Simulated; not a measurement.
# Cu2Zn2, r2SCAN with spin-orbit coupling: a self-consistent calculation at fixed positions

Program: an electronic-structure code (development build), plane waves with its own PAW datasets. The cell is strained, with displaced atoms. It was generated, and needn't be a real material.

## Input

Lengths are in Å, energies in eV and positions fractional. Keys for the starting density, mixing and convergence are left out.

```yaml
crystal:
  lattice:
    - [5.992788, -0.027628, -0.047225]
    - [-0.013814, 2.90948, -0.040696]
    - [-0.023613, -0.040696, 2.977916]
  atoms:
    - { symbol: Cu, position: [0.035089, 0.997505, 0.081956], spin: 1, spin_axis: [-0.00793, -0.01366, 0.99988] }
    - { symbol: Cu, position: [0.50935, 0.105374, 0.01716], spin: -1, spin_axis: [-0.00793, -0.01366, 0.99988] }
    - { symbol: Zn, position: [0.252694, 0.509857, 0.478168] }
    - { symbol: Zn, position: [0.754576, 0.554237, 0.566325] }
kpoints:
  mp_grid: { grid: [3, 6, 6], shift: [0.0, 0.5, 0.5] }
magnetization:
  noncollinear: true
  spin_orbit: true
scf:
  occupations: { method: methfessel_paxton, width: 0.0493 }
hamiltonian:
  pseudopotentials: { kind: paw_fr }
  xc: r2scan
basis:
  ecutwfc: 500
```

## Result

- Free energy: -19905.9084 eV per cell, -4976.4771 eV per atom (its zero depends on the PAW datasets)
- Energy extrapolated to zero smearing: -19905.9084 eV per cell
- Valence electrons: 62
- k-points at the start of the run: 108
- Spin: spinor wavefunctions, with every site's spin moment under 0.01 μB

Electrons near each atom are the smooth valence density's integral over a sphere (radii in Å: Cu 1.40, Zn 1.40). The spheres may overlap, only waves up to 11 Å⁻¹ are summed, and the values aren't ionic charges.

| Atom | Electrons |
|---|---|
| Cu 1 | 18.74 |
| Cu 2 | 18.70 |
| Zn 3 | 11.64 |
| Zn 4 | 11.42 |

Long-wave Fourier components of the smooth valence density, as its integral over the cell times exp(-iG·r), in electrons:

| h k l | d, Å | Re | Im |
|---|---|---|---|
| 1 0 0 | 5.992 | -0.27 | -2.83 |
| 2 0 0 | 2.996 | 10.8 | -7.21 |
| 0 0 1 | 2.977 | 11.1 | -6.50 |
| 0 1 0 | 2.909 | 9.59 | -5.34 |
| 1 0 -1 | 2.683 | 3.65 | 3.85 |
| 1 0 1 | 2.649 | -7.72 | -6.24 |
| 1 -1 0 | 2.627 | 4.09 | -10.6 |
| 1 1 0 | 2.607 | 0.91 | 6.73 |
| 2 0 -1 | 2.129 | 36.7 | 1.98 |
| 0 1 -1 | 2.110 | 33.4 | -1.05 |
| 2 -1 0 | 2.097 | 33.6 | 2.94 |
| 2 0 1 | 2.095 | 30.7 | -14.6 |
| 2 1 0 | 2.077 | 31.6 | -16.2 |
| 0 1 1 | 2.052 | 29.7 | -17.6 |

This state isn't known to be the ground state.
